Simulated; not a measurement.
# Cl8Li6Co, a composed functional: a self-consistent calculation at fixed positions

Program: an electronic-structure code (development build), plane waves with its own PAW datasets. The cell is strained, with displaced atoms. It was generated, and needn't be a real material.

## Input

Lengths are in Å, energies in eV and positions fractional. Keys for the starting density, mixing and convergence are left out.

```yaml
crystal:
  lattice:
    - [0.101775, 5.269087, 5.288475]
    - [5.242755, -0.018245, 5.408495]
    - [5.188798, 5.335151, 0.035711]
  atoms:
    - { symbol: Cl, position: [0.751321, 0.27606, 0.221384] }
    - { symbol: Cl, position: [0.258192, 0.765955, 0.208653] }
    - { symbol: Cl, position: [0.222329, 0.768736, 0.75399] }
    - { symbol: Cl, position: [0.755596, 0.243165, 0.748553] }
    - { symbol: Cl, position: [0.253871, 0.248355, 0.735073] }
    - { symbol: Cl, position: [0.765386, 0.744146, 0.27006] }
    - { symbol: Cl, position: [0.238703, 0.270525, 0.231353] }
    - { symbol: Cl, position: [0.755087, 0.750276, 0.751175] }
    - { symbol: Li, position: [0.506957, 0.997612, 0.99474] }
    - { symbol: Li, position: [0.489826, 0.002915, 0.507678] }
    - { symbol: Li, position: [0.003023, 0.499278, 0.502762] }
    - { symbol: Li, position: [0.977082, 0.496639, 0.002697] }
    - { symbol: Li, position: [0.523613, 0.493912, 0.97643] }
    - { symbol: Li, position: [0.995068, 0.005801, 0.503843] }
    - { symbol: Co, position: [0.025391, 0.987721, 0.981595] }
kpoints:
  mp_grid: { grid: [3, 3, 3], shift: [0.5, 0.0, 0.0] }
magnetization:
  spin_polarized: false
scf:
  occupations: { method: fermi_dirac }
  lower_state_search: "off"
hamiltonian:
  pseudopotentials: { kind: paw }
  xc: { exchange: b88, correlation: pbe }
basis:
  ecutwfc: 420
```

## Result

- Free energy: -15052.2576 eV per cell, -1003.4838 eV per atom (its zero depends on the PAW datasets)
- Energy extrapolated to zero smearing: -15052.1499 eV per cell
- Valence electrons: 91
- k-points at the start of the run: 14
- Spin: not polarised

Electrons near each atom are the smooth valence density's integral over a sphere (radii in Å: Cl 1.28, Li 1.40, Co 1.39). The spheres may overlap, only waves up to 11 Å⁻¹ are summed, and the values aren't ionic charges.

| Atom | Electrons |
|---|---|
| Cl 1 | 6.21 |
| Cl 2 | 6.22 |
| Cl 3 | 6.24 |
| Cl 4 | 6.22 |
| Cl 5 | 6.22 |
| Cl 6 | 6.20 |
| Cl 7 | 6.25 |
| Cl 8 | 6.27 |
| Li 9 | 2.52 |
| Li 10 | 2.51 |
| Li 11 | 2.57 |
| Li 12 | 2.63 |
| Li 13 | 2.59 |
| Li 14 | 2.52 |
| Co 15 | 16.07 |

Long-wave Fourier components of the smooth valence density, as its integral over the cell times exp(-iG·r), in electrons:

| h k l | d, Å | Re | Im |
|---|---|---|---|
| 0 1 0 | 6.155 | 15.1 | 0.94 |
| 1 1 1 | 6.129 | 16.9 | 0.18 |
| 0 0 1 | 6.071 | 17.5 | 2.69 |
| 1 0 0 | 5.971 | 17.3 | -1.65 |
| 1 1 0 | 5.328 | 10.2 | -2.47 |
| 1 0 1 | 5.311 | 10.3 | -1.16 |
| 0 1 1 | 5.163 | 10.1 | 4.95 |
| 0 1 -1 | 3.792 | 9.74 | -2.45 |
| 1 2 1 | 3.764 | 9.80 | 3.02 |
| 2 1 1 | 3.732 | 9.78 | -0.38 |
| 1 1 2 | 3.720 | 9.62 | -0.53 |
| 1 -1 0 | 3.684 | 9.46 | -5.59 |
| 1 0 -1 | 3.654 | 9.19 | -4.06 |
| 1 2 0 | 3.241 | 13.6 | 0.30 |

This state isn't known to be the ground state.
